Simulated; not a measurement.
# Sn4Au4Mg4, PBE: a self-consistent calculation at fixed positions

Program: an electronic-structure code (development build), plane waves with its own PAW datasets. The cell is strained, with displaced atoms. It was generated, and needn't be a real material.

## Input

Lengths are in Å, energies in eV and positions fractional. Keys for the starting density, mixing and convergence are left out.

```yaml
crystal:
  lattice:
    - [-3.113078, 0.007472, 3.265929]
    - [3.361621, -6.265387, 3.499527]
    - [3.061791, 5.980502, 3.229586]
  atoms:
    - { symbol: Sn, position: [0.001813, 0.003359, 0.025909] }
    - { symbol: Sn, position: [0.008682, 0.493899, 0.499536] }
    - { symbol: Sn, position: [0.499015, 0.993299, 0.491232] }
    - { symbol: Sn, position: [0.514042, 0.479064, 0.992] }
    - { symbol: Au, position: [0.988177, 0.139072, 0.3672] }
    - { symbol: Au, position: [0.043443, 0.606432, 0.868473] }
    - { symbol: Au, position: [0.499405, 0.131957, 0.865985] }
    - { symbol: Au, position: [0.531133, 0.620557, 0.368637] }
    - { symbol: Mg, position: [0.030354, 0.256592, 0.764009] }
    - { symbol: Mg, position: [0.028412, 0.771364, 0.25433] }
    - { symbol: Mg, position: [0.49407, 0.279551, 0.277395] }
    - { symbol: Mg, position: [0.502125, 0.728643, 0.742426] }
kpoints:
  mp_grid: { grid: [4, 3, 3], shift: [0.0, 0.0, 0.5] }
magnetization:
  spin_polarized: false
scf:
  occupations: { method: fermi_dirac }
  lower_state_search: "off"
hamiltonian:
  pseudopotentials: { kind: paw }
  xc: pbe
basis:
  ecutwfc: 420
```

## Result

- Free energy: -84393.2370 eV per cell, -7032.7698 eV per atom (its zero depends on the PAW datasets)
- Energy extrapolated to zero smearing: -84393.1737 eV per cell
- Valence electrons: 172
- k-points at the start of the run: 19
- Spin: not polarised

Electrons near each atom are the smooth valence density's integral over a sphere (radii in Å: Sn 1.40, Au 1.40, Mg 1.40). The spheres may overlap, only waves up to 11 Å⁻¹ are summed, and the values aren't ionic charges.

| Atom | Electrons |
|---|---|
| Sn 1 | 12.36 |
| Sn 2 | 12.42 |
| Sn 3 | 12.33 |
| Sn 4 | 12.42 |
| Au 5 | 18.15 |
| Au 6 | 18.08 |
| Au 7 | 18.03 |
| Au 8 | 18.08 |
| Mg 9 | 9.11 |
| Mg 10 | 9.00 |
| Mg 11 | 9.12 |
| Mg 12 | 9.01 |

Long-wave Fourier components of the smooth valence density, as its integral over the cell times exp(-iG·r), in electrons:

| h k l | d, Å | Re | Im |
|---|---|---|---|
| 0 1 0 | 7.628 | -5.39 | -5.34 |
| 0 0 1 | 7.175 | -1.71 | -1.91 |
| 0 1 -1 | 6.114 | -0.92 | 2.35 |
| 0 1 1 | 4.639 | 0.70 | -6.09 |
| 1 0 0 | 4.507 | -0.56 | -3.15 |
| 1 1 0 | 3.942 | 2.88 | -0.24 |
| 1 0 1 | 3.887 | 7.15 | -6.37 |
| 0 2 -1 | 3.822 | -2.91 | -0.07 |
| 1 -1 0 | 3.821 | 1.20 | 2.31 |
| 0 2 0 | 3.814 | 8.79 | -48.0 |
| 1 0 -1 | 3.750 | -3.33 | -1.36 |
| 0 1 -2 | 3.647 | -5.90 | 4.89 |
| 1 -1 1 | 3.638 | 4.29 | -53.7 |
| 1 1 -1 | 3.618 | 15.0 | 56.7 |

This state isn't known to be the ground state.
